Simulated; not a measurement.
# Sn2Ni2Co2, r2SCAN: a self-consistent calculation at fixed positions

Program: an electronic-structure code (development build), plane waves with its own PAW datasets. The cell is strained, with displaced atoms. It was generated, and needn't be a real material.

## Input

Lengths are in Å, energies in eV and positions fractional. Keys for the starting density, mixing and convergence are left out.

```yaml
crystal:
  lattice:
    - [1.991546, 3.501836, 0.073753]
    - [-2.072105, 3.548346, -0.032071]
    - [0.133769, 0.03042, 5.037543]
  atoms:
    - { symbol: Sn, position: [0.318671, 0.382864, 0.297329] }
    - { symbol: Sn, position: [0.651205, 0.655594, 0.707438] }
    - { symbol: Ni, position: [0.335428, 0.31796, 0.811275] }
    - { symbol: Ni, position: [0.610784, 0.670673, 0.181805] }
    - { symbol: Co, position: [0.028862, 0.937622, 0.067381] }
    - { symbol: Co, position: [0.040005, 0.940327, 0.458225] }
kpoints:
  mp_grid: { grid: [5, 5, 4], shift: [0.0, 0.5, 0.5] }
magnetization:
  spin_polarized: false
scf:
  occupations: { method: cold, width: 0.0138 }
  lower_state_search: "off"
hamiltonian:
  pseudopotentials: { kind: paw }
  xc: r2scan
basis:
  ecutwfc: 500
```

## Result

- Free energy: -34025.6732 eV per cell, -5670.9455 eV per atom (its zero depends on the PAW datasets)
- Energy extrapolated to zero smearing: -34025.6731 eV per cell
- Valence electrons: 98
- k-points at the start of the run: 50
- Spin: not polarised

Electrons near each atom are the smooth valence density's integral over a sphere (radii in Å: Sn 1.40, Ni 1.38, Co 1.39). The spheres may overlap, only waves up to 11 Å⁻¹ are summed, and the values aren't ionic charges.

| Atom | Electrons |
|---|---|
| Sn 1 | 13.30 |
| Sn 2 | 12.74 |
| Ni 3 | 18.17 |
| Ni 4 | 18.72 |
| Co 5 | 17.65 |
| Co 6 | 17.81 |

Long-wave Fourier components of the smooth valence density, as its integral over the cell times exp(-iG·r), in electrons:

| h k l | d, Å | Re | Im |
|---|---|---|---|
| 0 0 1 | 5.032 | 5.74 | -9.80 |
| 0 1 0 | 3.553 | 0.15 | 11.3 |
| 1 1 0 | 3.524 | 9.68 | 2.38 |
| 1 0 0 | 3.482 | -1.35 | -9.94 |
| 0 1 -1 | 2.958 | -16.6 | 5.81 |
| 1 0 1 | 2.935 | -1.53 | -5.86 |
| 1 1 1 | 2.904 | -9.81 | -14.1 |
| 1 1 -1 | 2.869 | 3.03 | 12.6 |
| 0 1 1 | 2.850 | 11.2 | -5.64 |
| 1 0 -1 | 2.797 | -8.97 | 6.90 |
| 0 0 2 | 2.516 | -11.3 | -3.22 |
| 0 1 -2 | 2.093 | 7.27 | 7.88 |
| 1 0 2 | 2.091 | 45.8 | -0.62 |
| 1 1 2 | 2.060 | 4.84 | -1.87 |

This state isn't known to be the ground state.
